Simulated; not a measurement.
# N4Si4C4, a composed functional: a self-consistent calculation at fixed positions

Program: an electronic-structure code (development build), plane waves with its own PAW datasets. The cell is strained, with displaced atoms. It was generated, and needn't be a real material.

## Input

Lengths are in Å, energies in eV and positions fractional. Keys for the starting density, mixing and convergence are left out.

```yaml
crystal:
  lattice:
    - [-2.20191, 4.31478, 2.14614]
    - [2.181895, -2.1942, 4.345886]
    - [2.167748, 2.148258, -0.015898]
  atoms:
    - { symbol: "N", position: [0.148376, 0.199362, 0.391535] }
    - { symbol: "N", position: [0.089764, 0.695368, 0.985836] }
    - { symbol: "N", position: [0.625634, 0.93955, 0.139563] }
    - { symbol: "N", position: [0.613678, 0.436004, 0.683338] }
    - { symbol: Si, position: [0.968663, 0.975143, 0.006288] }
    - { symbol: Si, position: [0.981415, 0.528921, 0.5124] }
    - { symbol: Si, position: [0.501434, 0.745906, 0.705713] }
    - { symbol: Si, position: [0.516637, 0.259204, 0.22889] }
    - { symbol: C, position: [0.380266, 0.588167, 0.28602] }
    - { symbol: C, position: [0.377787, 0.05382, 0.780027] }
    - { symbol: C, position: [0.876791, 0.32726, 0.99561] }
    - { symbol: C, position: [0.805105, 0.790081, 0.563642] }
kpoints:
  mp_grid: { grid: [4, 4, 6], shift: [0.5, 0.0, 0.5] }
magnetization:
  spin_polarized: false
scf:
  occupations: { method: fermi_dirac }
  lower_state_search: "off"
hamiltonian:
  pseudopotentials: { kind: paw }
  xc:
    exchange: { pbe: { weight: 1.0, kappa: 0.523, mu: 0.1907 } }
    correlation: pbe
basis:
  ecutwfc: 420
```

## Result

- Free energy: -5006.6990 eV per cell, -417.2249 eV per atom (its zero depends on the PAW datasets)
- Energy extrapolated to zero smearing: -5006.6336 eV per cell
- Valence electrons: 52
- k-points at the start of the run: 48
- Spin: not polarised

Electrons near each atom are the smooth valence density's integral over a sphere (radii in Å: N 1.02, Si 1.40, C 1.06). The spheres may overlap, only waves up to 11 Å⁻¹ are summed, and the values aren't ionic charges.

| Atom | Electrons |
|---|---|
| N 1 | 4.91 |
| N 2 | 5.31 |
| N 3 | 5.26 |
| N 4 | 5.28 |
| Si 5 | 6.00 |
| Si 6 | 6.44 |
| Si 7 | 7.18 |
| Si 8 | 6.32 |
| C 9 | 4.26 |
| C 10 | 4.09 |
| C 11 | 4.26 |
| C 12 | 4.69 |

Long-wave Fourier components of the smooth valence density, as its integral over the cell times exp(-iG·r), in electrons:

| h k l | d, Å | Re | Im |
|---|---|---|---|
| 0 1 0 | 5.247 | -0.75 | 1.79 |
| 1 0 0 | 5.008 | -1.45 | 2.11 |
| 1 -1 0 | 4.003 | 0.45 | -0.69 |
| 1 1 0 | 3.334 | -2.22 | -0.13 |
| 0 0 1 | 2.930 | 1.32 | -0.19 |
| 1 0 1 | 2.908 | -0.52 | -0.48 |
| 0 2 0 | 2.623 | -1.22 | 0.19 |
| 0 1 1 | 2.612 | 1.20 | 0.04 |
| 1 -1 1 | 2.609 | -1.02 | -0.35 |
| 1 -2 0 | 2.519 | 2.31 | 3.66 |
| 0 1 -1 | 2.508 | 2.01 | 3.34 |
| 2 0 0 | 2.504 | 1.84 | -3.61 |
| 1 1 1 | 2.483 | 3.50 | 4.06 |
| 2 -1 0 | 2.438 | -1.37 | -0.91 |

This state isn't known to be the ground state.
